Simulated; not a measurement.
# Ge4CaCsO8, a composed functional: a self-consistent calculation at fixed positions

Program: an electronic-structure code (development build), plane waves with its own PAW datasets. The cell is a known structure type with other elements put in, at an estimated volume. It was generated, and needn't be a real material.

## Input

Lengths are in Å, energies in eV and positions fractional. Keys for the starting density, mixing and convergence are left out.

```yaml
crystal:
  lattice:
    - [0.0, 0.0, 5.175033]
    - [4.137971, -4.616719, 2.587516]
    - [4.137971, 4.616719, -2.587516]
  atoms:
    - { symbol: Ge, position: [0.6284, 0.1244, 0.4588] }
    - { symbol: Ge, position: [0.294, 0.8756, 0.5412] }
    - { symbol: Ge, position: [0.6284, 0.5412, 0.8756] }
    - { symbol: Ge, position: [0.294, 0.4588, 0.1244] }
    - { symbol: Ca, position: [0.9339, 0.5, 0.5] }
    - { symbol: Cs, position: [0.0, 0.0, 0.0] }
    - { symbol: O, position: [0.2746, 0.1245, 0.4633] }
    - { symbol: O, position: [0.9358, 0.8755, 0.5367] }
    - { symbol: O, position: [0.2746, 0.5367, 0.8755] }
    - { symbol: O, position: [0.9358, 0.4633, 0.1245] }
    - { symbol: O, position: [0.4086, 0.6704, 0.3296] }
    - { symbol: O, position: [0.7494, 0.3296, 0.6704] }
    - { symbol: O, position: [0.581, 0.1872, 0.1872] }
    - { symbol: O, position: [0.581, 0.8128, 0.8128] }
kpoints:
  mp_grid: { grid: [4, 3, 3], shift: [0.0, 0.0, 0.0] }
magnetization:
  spin_polarized: false
scf:
  occupations: { method: fermi_dirac }
  lower_state_search: "off"
hamiltonian:
  pseudopotentials: { kind: paw }
  xc: { exchange: r2scan, correlation: pbe }
basis:
  ecutwfc: 500
```

## Result

- Free energy: -29266.9640 eV per cell, -2090.4974 eV per atom (its zero depends on the PAW datasets)
- Energy extrapolated to zero smearing: -29266.9281 eV per cell
- Valence electrons: 123
- k-points at the start of the run: 14
- Spin: not polarised

Electrons near each atom are the smooth valence density's integral over a sphere (radii in Å: Ge 1.40, Ca 1.40, Cs 1.40, O 0.95). The spheres may overlap, only waves up to 11 Å⁻¹ are summed, and the values aren't ionic charges.

| Atom | Electrons |
|---|---|
| Ge 1 | 14.19 |
| Ge 2 | 14.19 |
| Ge 3 | 14.19 |
| Ge 4 | 14.19 |
| Ca 5 | 8.43 |
| Cs 6 | 6.82 |
| O 7 | 5.80 |
| O 8 | 5.80 |
| O 9 | 5.80 |
| O 10 | 5.80 |
| O 11 | 5.82 |
| O 12 | 5.82 |
| O 13 | 5.75 |
| O 14 | 5.75 |

Long-wave Fourier components of the smooth valence density, as its integral over the cell times exp(-iG·r), in electrons:

| h k l | d, Å | Re | Im |
|---|---|---|---|
| 0 1 0 | 6.163 | -11.9 | 0.00 |
| 0 0 1 | 6.163 | -11.9 | 0.00 |
| 0 1 -1 | 4.617 | -16.6 | 0.00 |
| 1 1 -1 | 4.514 | -15.5 | -1.21 |
| 1 0 0 | 4.514 | -15.5 | -1.21 |
| 1 0 -1 | 4.388 | 11.1 | 0.33 |
| 1 1 0 | 4.388 | 11.1 | 0.33 |
| 0 1 1 | 4.138 | -40.9 | 0.00 |
| 1 2 -1 | 3.180 | -12.4 | -1.15 |
| 1 1 -2 | 3.180 | -12.4 | -1.15 |
| 1 0 1 | 3.180 | -12.4 | -1.15 |
| 1 -1 0 | 3.180 | -12.4 | -1.15 |
| 0 2 0 | 3.081 | 22.5 | 0.00 |
| 0 0 2 | 3.081 | 22.5 | 0.00 |

This state isn't known to be the ground state.
